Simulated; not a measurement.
# Ge4Te4, PBEsol with spin-orbit coupling: a self-consistent calculation at fixed positions

Program: an electronic-structure code (development build), plane waves with its own PAW datasets. The cell matches entry 2108392 of the Crystallography Open Database, at 1.038 times its volume per atom.

## Input

Lengths are in Å, energies in eV and positions fractional. Keys for the starting density, mixing and convergence are left out.

```yaml
crystal:
  lattice:
    - [7.462243, 0.0, 0.0]
    - [0.0, 3.974563, 0.0]
    - [0.0, 0.0, 5.770099]
  atoms:
    - { symbol: Ge, position: [0.0703, 0.25, 0.8267] }
    - { symbol: Ge, position: [0.4297, 0.75, 0.3267] }
    - { symbol: Ge, position: [0.5703, 0.25, 0.6733] }
    - { symbol: Ge, position: [0.9297, 0.75, 0.1733] }
    - { symbol: Te, position: [0.1716, 0.25, 0.37428] }
    - { symbol: Te, position: [0.3284, 0.75, 0.87428] }
    - { symbol: Te, position: [0.6716, 0.25, 0.12572] }
    - { symbol: Te, position: [0.8284, 0.75, 0.62572] }
kpoints:
  mp_grid: { grid: [3, 5, 3], shift: [0.0, 0.5, 0.5] }
magnetization:
  noncollinear: true
  spin_orbit: true
scf:
  occupations: { method: fermi_dirac }
hamiltonian:
  pseudopotentials: { kind: paw_fr }
  xc: pbesol
basis:
  ecutwfc: 420
```

## Result

- Free energy: -44630.4399 eV per cell, -5578.8050 eV per atom (its zero depends on the PAW datasets)
- Energy extrapolated to zero smearing: -44630.4240 eV per cell
- Valence electrons: 120
- k-points at the start of the run: 12
- Spin: spinor wavefunctions, with every site's spin moment under 0.01 μB

Electrons near each atom are the smooth valence density's integral over a sphere (radii in Å: Ge 1.40, Te 1.40). The spheres may overlap, only waves up to 11 Å⁻¹ are summed, and the values aren't ionic charges.

| Atom | Electrons |
|---|---|
| Ge 1 | 12.84 |
| Ge 2 | 12.84 |
| Ge 3 | 12.84 |
| Ge 4 | 12.84 |
| Te 5 | 14.21 |
| Te 6 | 14.21 |
| Te 7 | 14.21 |
| Te 8 | 14.21 |

Long-wave Fourier components of the smooth valence density, as its integral over the cell times exp(-iG·r), in electrons:

| h k l | d, Å | Re | Im |
|---|---|---|---|
| 1 0 1 | 4.565 | 3.00 | 0.00 |
| 1 0 -1 | 4.565 | 3.00 | 0.00 |
| 2 0 0 | 3.731 | 2.83 | 0.00 |
| 0 1 1 | 3.273 | 7.09 | 0.00 |
| 0 1 -1 | 3.273 | -7.09 | 0.00 |
| 2 0 1 | 3.133 | 3.94 | 0.00 |
| 2 0 -1 | 3.133 | -3.94 | 0.00 |
| 1 1 1 | 2.998 | 15.7 | 0.00 |
| 1 1 -1 | 2.998 | 15.7 | 0.00 |
| 1 -1 1 | 2.998 | -15.7 | 0.00 |
| 1 -1 -1 | 2.998 | -15.7 | 0.00 |
| 0 0 2 | 2.885 | -21.8 | 0.00 |
| 2 1 0 | 2.720 | -56.6 | 0.00 |
| 2 -1 0 | 2.720 | 56.6 | 0.00 |

This state isn't known to be the ground state.
